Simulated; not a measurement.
# Y2As2O8, PBE: a self-consistent calculation at fixed positions

Program: an electronic-structure code (development build), plane waves with its own PAW datasets. The cell matches entry 1010919 of the Crystallography Open Database, at 1.018 times its volume per atom.

## Input

Lengths are in Å, energies in eV and positions fractional. Keys for the starting density, mixing and convergence are left out.

```yaml
crystal:
  lattice:
    - [-3.46604, 3.46604, 3.153643]
    - [3.46604, -3.46604, 3.153643]
    - [3.46604, 3.46604, -3.153643]
  atoms:
    - { symbol: "Y", position: [0.0, 0.0, 0.0] }
    - { symbol: "Y", position: [0.75, 0.25, 0.5] }
    - { symbol: As, position: [0.5, 0.5, 0.0] }
    - { symbol: As, position: [0.25, 0.75, 0.5] }
    - { symbol: O, position: [0.477, 0.301, 0.176] }
    - { symbol: O, position: [0.051, 0.375, 0.324] }
    - { symbol: O, position: [0.125, 0.301, 0.824] }
    - { symbol: O, position: [0.051, 0.727, 0.676] }
    - { symbol: O, position: [0.273, 0.949, 0.324] }
    - { symbol: O, position: [0.699, 0.523, 0.824] }
    - { symbol: O, position: [0.625, 0.949, 0.676] }
    - { symbol: O, position: [0.699, 0.875, 0.176] }
kpoints:
  mp_grid: { grid: [4, 4, 4], shift: [0.0, 0.0, 0.0] }
magnetization:
  spin_polarized: false
scf:
  occupations: { method: fermi_dirac }
  lower_state_search: "off"
hamiltonian:
  pseudopotentials: { kind: paw }
  xc: pbe
basis:
  ecutwfc: 420
```

## Result

- Free energy: -21956.3615 eV per cell, -1829.6968 eV per atom (its zero depends on the PAW datasets)
- Energy extrapolated to zero smearing: -21956.3615 eV per cell
- Valence electrons: 100
- k-points at the start of the run: 13
- Spin: not polarised

Electrons near each atom are the smooth valence density's integral over a sphere (radii in Å: Y 1.40, As 1.40, O 0.95). The spheres may overlap, only waves up to 11 Å⁻¹ are summed, and the values aren't ionic charges.

| Atom | Electrons |
|---|---|
| Y 1 | 9.17 |
| Y 2 | 9.17 |
| As 3 | 16.02 |
| As 4 | 16.02 |
| O 5 | 5.79 |
| O 6 | 5.79 |
| O 7 | 5.79 |
| O 8 | 5.79 |
| O 9 | 5.79 |
| O 10 | 5.79 |
| O 11 | 5.79 |
| O 12 | 5.79 |

Long-wave Fourier components of the smooth valence density, as its integral over the cell times exp(-iG·r), in electrons:

| h k l | d, Å | Re | Im |
|---|---|---|---|
| 0 1 0 | 4.665 | -3.68 | 3.68 |
| 0 1 -1 | 4.665 | -3.68 | -3.68 |
| 1 0 0 | 4.665 | -3.68 | -3.68 |
| 1 0 -1 | 4.665 | -3.68 | 3.68 |
| 1 -1 -1 | 3.466 | 41.2 | 0.00 |
| 1 -1 1 | 3.466 | 41.2 | 0.00 |
| 0 1 1 | 2.782 | -12.5 | -12.5 |
| 0 1 -2 | 2.782 | -12.5 | 12.5 |
| 1 0 1 | 2.782 | -12.5 | 12.5 |
| 1 0 -2 | 2.782 | -12.5 | -12.5 |
| 1 -2 0 | 2.782 | -12.5 | 12.5 |
| 1 -2 1 | 2.782 | -12.5 | -12.5 |
| 2 -1 0 | 2.782 | -12.5 | 12.5 |
| 2 -1 -1 | 2.782 | -12.5 | -12.5 |

This state isn't known to be the ground state.
